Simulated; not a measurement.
# Sr2F12Pb2, r2SCAN: a self-consistent calculation at fixed positions

Program: an electronic-structure code (development build), plane waves with its own PAW datasets. The cell is strained, with displaced atoms. It was generated, and needn't be a real material.

## Input

Lengths are in Å, energies in eV and positions fractional. Keys for the starting density, mixing and convergence are left out.

```yaml
crystal:
  lattice:
    - [5.127823, -0.024933, 0.027215]
    - [-0.024933, 5.149268, 0.033051]
    - [0.046803, 0.056839, 8.873431]
  atoms:
    - { symbol: Sr, position: [0.004002, 0.014562, 0.003312] }
    - { symbol: Sr, position: [0.001321, 0.011966, 0.487844] }
    - { symbol: F, position: [0.208493, 0.193258, 0.253808] }
    - { symbol: F, position: [0.809984, 0.195006, 0.747928] }
    - { symbol: F, position: [0.800969, 0.805392, 0.256252] }
    - { symbol: F, position: [0.19925, 0.825124, 0.750378] }
    - { symbol: F, position: [0.791833, 0.767251, 0.750832] }
    - { symbol: F, position: [0.196521, 0.827084, 0.240562] }
    - { symbol: F, position: [0.204063, 0.183028, 0.747445] }
    - { symbol: F, position: [0.783515, 0.195535, 0.264831] }
    - { symbol: F, position: [0.000707, 0.503926, 0.487881] }
    - { symbol: F, position: [0.508945, 0.008735, 0.000732] }
    - { symbol: F, position: [0.524517, 0.515763, 0.999824] }
    - { symbol: F, position: [0.5096, 0.497217, 0.502128] }
    - { symbol: Pb, position: [0.495631, 0.496326, 0.255566] }
    - { symbol: Pb, position: [0.507571, 0.501954, 0.740919] }
kpoints:
  mp_grid: { grid: [4, 4, 2], shift: [0.0, 0.5, 0.0] }
magnetization:
  spin_polarized: false
scf:
  occupations: { method: gaussian, width: 0.1337 }
  lower_state_search: "off"
hamiltonian:
  pseudopotentials: { kind: paw }
  xc: r2scan
basis:
  ecutwfc: 500
```

## Result

- Free energy: -40672.3652 eV per cell, -2542.0228 eV per atom (its zero depends on the PAW datasets)
- Energy extrapolated to zero smearing: -40672.3532 eV per cell
- Valence electrons: 132
- k-points at the start of the run: 16
- Spin: not polarised

Electrons near each atom are the smooth valence density's integral over a sphere (radii in Å: Sr 1.40, F 0.96, Pb 1.40). The spheres may overlap, only waves up to 11 Å⁻¹ are summed, and the values aren't ionic charges.

| Atom | Electrons |
|---|---|
| Sr 1 | 7.95 |
| Sr 2 | 7.98 |
| F 3 | 6.72 |
| F 4 | 6.70 |
| F 5 | 6.69 |
| F 6 | 6.67 |
| F 7 | 6.73 |
| F 8 | 6.69 |
| F 9 | 6.67 |
| F 10 | 6.72 |
| F 11 | 6.70 |
| F 12 | 6.68 |
| F 13 | 6.68 |
| F 14 | 6.74 |
| Pb 15 | 11.80 |
| Pb 16 | 11.91 |

Long-wave Fourier components of the smooth valence density, as the integral over the cell of the density times exp(-iG·r), in electrons:

| h k l | d, Å | Re | Im |
|---|---|---|---|
| 0 0 1 | 8.873 | -1.91 | -1.26 |
| 0 1 0 | 5.149 | -1.77 | -1.13 |
| 1 0 0 | 5.127 | -4.61 | 1.80 |
| 0 1 1 | 4.478 | 13.0 | -0.26 |
| 1 0 1 | 4.460 | -13.0 | -0.56 |
| 0 0 2 | 4.436 | -31.8 | 2.03 |
| 0 1 -1 | 4.428 | 14.7 | 2.54 |
| 1 0 -1 | 4.419 | -11.8 | 0.33 |
| 1 -1 0 | 3.651 | 34.1 | -4.00 |
| 1 1 0 | 3.615 | 31.9 | -4.69 |
| 0 1 2 | 3.382 | 0.27 | -0.10 |
| 1 -1 -1 | 3.378 | -1.57 | -0.67 |
| 1 -1 1 | 3.375 | -0.21 | 0.03 |
| 1 0 2 | 3.373 | -0.12 | 3.37 |

This state isn't known to be the ground state.
